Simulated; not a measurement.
# Mo4Fe8SiLiGa, revPBE: a self-consistent calculation at fixed positions

Program: an electronic-structure code (development build), plane waves with its own PAW datasets. The cell is a stack of two films. It was generated, and needn't be a real material.

## Input

Lengths are in Å, energies in eV and positions fractional. Keys for the starting density, mixing and convergence are left out.

```yaml
crystal:
  lattice:
    - [4.50344, -0.071673, -0.057166]
    - [-2.189649, -3.77734, -0.002794]
    - [-0.156039, 0.098894, 11.966325]
  atoms:
    - { symbol: Mo, position: [0.634116, 0.659723, 0.619391], spin: 2.0 }
    - { symbol: Mo, position: [0.259264, 0.9617, 0.265375], spin: -2.0 }
    - { symbol: Mo, position: [0.625286, 0.595753, 0.175093], spin: 2.0 }
    - { symbol: Mo, position: [0.296999, 0.988843, 0.526527], spin: -2.0 }
    - { symbol: Fe, position: [0.955839, 0.295268, 0.564904], spin: 4.0 }
    - { symbol: Fe, position: [0.944548, 0.275, 0.21973], spin: -4.0 }
    - { symbol: Fe, position: [0.255618, 0.430067, 0.402828], spin: 4.0 }
    - { symbol: Fe, position: [0.110717, 0.123867, 0.058299], spin: -4.0 }
    - { symbol: Fe, position: [0.788316, 0.963274, 0.416647], spin: 4.0 }
    - { symbol: Fe, position: [0.622214, 0.106037, 0.065713], spin: -4.0 }
    - { symbol: Fe, position: [0.753575, 0.449502, 0.407114], spin: 4.0 }
    - { symbol: Fe, position: [0.139305, 0.640419, 0.069507], spin: -4.0 }
    - { symbol: Si, position: [0.263195, 0.961757, 0.719803] }
    - { symbol: Li, position: [0.641023, 0.594532, 0.858348] }
    - { symbol: Ga, position: [0.328179, 0.973009, 0.919822] }
kpoints:
  mp_grid: { grid: [5, 5, 2], shift: [0.5, 0.0, 0.0] }
magnetization:
  spin_polarized: true
scf:
  occupations: { method: cold, width: 0.052 }
hamiltonian:
  pseudopotentials: { kind: paw }
  xc: revpbe
basis:
  ecutwfc: 420
```

## Result

- Free energy: -60338.3470 eV per cell, -4022.5565 eV per atom (its zero depends on the PAW datasets)
- Energy extrapolated to zero smearing: -60338.3468 eV per cell
- Valence electrons: 204
- k-points at the start of the run: 26
- Spin: collinear

Electrons near each atom are the smooth valence density's integral over a sphere (radii in Å: Mo 1.40, Fe 1.40, Si 1.40, Li 1.40, Ga 1.40). The spheres may overlap, only waves up to 11 Å⁻¹ are summed, and the values aren't ionic charges. The spin moments are the program's own, from other spheres that don't overlap.

| Atom | Electrons | Spin moment, μB |
|---|---|---|
| Mo 1 | 12.68 | 0.01 |
| Mo 2 | 12.82 | 0.04 |
| Mo 3 | 12.95 | 0.12 |
| Mo 4 | 13.11 | -0.03 |
| Fe 5 | 16.36 | -0.92 |
| Fe 6 | 16.61 | 0.57 |
| Fe 7 | 16.69 | 1.30 |
| Fe 8 | 16.74 | -1.31 |
| Fe 9 | 16.85 | 1.17 |
| Fe 10 | 17.00 | -0.76 |
| Fe 11 | 16.65 | 1.28 |
| Fe 12 | 16.86 | -0.97 |
| Si 13 | 3.46 | -0.02 |
| Li 14 | 2.67 | 0.01 |
| Ga 15 | 12.81 | 0.01 |

Long-wave Fourier components of the smooth valence density, as its integral over the cell times exp(-iG·r), in electrons:

| h k l | d, Å | Re | Im |
|---|---|---|---|
| 0 0 1 | 11.962 | -13.8 | -55.0 |
| 0 0 2 | 5.981 | 41.0 | -19.8 |
| 0 0 3 | 3.987 | -1.85 | -19.0 |
| 1 0 0 | 3.931 | 13.6 | -2.83 |
| 1 -1 0 | 3.822 | -10.8 | 6.55 |
| 0 1 0 | 3.811 | 10.0 | -19.1 |
| 1 0 -1 | 3.768 | -7.43 | -7.14 |
| 1 0 1 | 3.701 | -0.66 | -33.7 |
| 1 -1 -1 | 3.655 | -24.5 | -17.8 |
| 0 1 -1 | 3.648 | 33.4 | 0.49 |
| 1 -1 1 | 3.627 | -6.49 | -10.5 |
| 0 1 1 | 3.615 | 5.18 | 10.1 |
| 1 0 -2 | 3.332 | 0.76 | 2.70 |
| 1 -1 -2 | 3.241 | -19.8 | -3.69 |

This state isn't known to be the ground state.
